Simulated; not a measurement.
# Ca2Pd6O8, a composed functional: a self-consistent calculation at fixed positions

Program: an electronic-structure code (development build), plane waves with its own PAW datasets. The cell is strained, with displaced atoms. It was generated, and needn't be a real material.

## Input

Lengths are in Å, energies in eV and positions fractional. Keys for the starting density, mixing and convergence are left out.

```yaml
crystal:
  lattice:
    - [5.525365, -0.035389, 0.086137]
    - [-0.035389, 5.70262, 0.146337]
    - [0.086137, 0.146337, 5.544606]
  atoms:
    - { symbol: Ca, position: [0.02315, 0.984423, 0.024625] }
    - { symbol: Ca, position: [0.512677, 0.497183, 0.495641] }
    - { symbol: Pd, position: [0.248393, 0.004852, 0.496251] }
    - { symbol: Pd, position: [0.501816, 0.749561, 0.999245] }
    - { symbol: Pd, position: [0.731286, 0.999134, 0.502589] }
    - { symbol: Pd, position: [0.508839, 0.261054, 0.009619] }
    - { symbol: Pd, position: [0.984755, 0.522084, 0.760036] }
    - { symbol: Pd, position: [0.972341, 0.500467, 0.242186] }
    - { symbol: O, position: [0.247935, 0.228455, 0.240919] }
    - { symbol: O, position: [0.231828, 0.75199, 0.743771] }
    - { symbol: O, position: [0.748242, 0.740996, 0.240292] }
    - { symbol: O, position: [0.743027, 0.252302, 0.757965] }
    - { symbol: O, position: [0.749364, 0.731104, 0.751716] }
    - { symbol: O, position: [0.745513, 0.235805, 0.245887] }
    - { symbol: O, position: [0.234665, 0.254184, 0.760777] }
    - { symbol: O, position: [0.246774, 0.733347, 0.257591] }
kpoints:
  mp_grid: { grid: [3, 3, 3], shift: [0.0, 0.5, 0.0] }
magnetization:
  spin_polarized: false
scf:
  occupations: { method: fermi_dirac }
  lower_state_search: "off"
hamiltonian:
  pseudopotentials: { kind: paw }
  xc: { exchange: r2scan, correlation: pbe }
basis:
  ecutwfc: 500
```

## Result

- Free energy: -50102.3886 eV per cell, -3131.3993 eV per atom (its zero depends on the PAW datasets)
- Energy extrapolated to zero smearing: -50102.3599 eV per cell
- Valence electrons: 176
- k-points at the start of the run: 14
- Spin: not polarised

Electrons near each atom are the smooth valence density's integral over a sphere (radii in Å: Ca 1.40, Pd 1.40, O 0.95). The spheres may overlap, only waves up to 11 Å⁻¹ are summed, and the values aren't ionic charges.

| Atom | Electrons |
|---|---|
| Ca 1 | 8.78 |
| Ca 2 | 8.69 |
| Pd 3 | 17.93 |
| Pd 4 | 17.94 |
| Pd 5 | 17.73 |
| Pd 6 | 18.20 |
| Pd 7 | 18.26 |
| Pd 8 | 17.93 |
| O 9 | 5.87 |
| O 10 | 5.85 |
| O 11 | 5.87 |
| O 12 | 5.81 |
| O 13 | 5.94 |
| O 14 | 5.90 |
| O 15 | 5.72 |
| O 16 | 5.79 |

Long-wave Fourier components of the smooth valence density, as its integral over the cell times exp(-iG·r), in electrons:

| h k l | d, Å | Re | Im |
|---|---|---|---|
| 0 1 0 | 5.696 | -1.46 | 2.47 |
| 0 0 1 | 5.537 | 2.67 | -2.43 |
| 1 0 0 | 5.523 | -1.14 | 4.57 |
| 0 1 1 | 4.079 | -19.1 | -1.62 |
| 1 -1 0 | 3.993 | -14.1 | -9.05 |
| 1 0 1 | 3.974 | -10.6 | 1.04 |
| 1 1 0 | 3.938 | -13.9 | -2.91 |
| 0 1 -1 | 3.870 | -13.7 | 2.01 |
| 1 0 -1 | 3.850 | -11.2 | -0.63 |
| 1 1 1 | 3.302 | -1.14 | -1.48 |
| 1 -1 -1 | 3.260 | 0.78 | -0.11 |
| 1 -1 1 | 3.218 | 0.54 | -2.02 |
| 1 1 -1 | 3.124 | 2.67 | 1.15 |
| 0 2 0 | 2.848 | -0.97 | -4.86 |

This state isn't known to be the ground state.
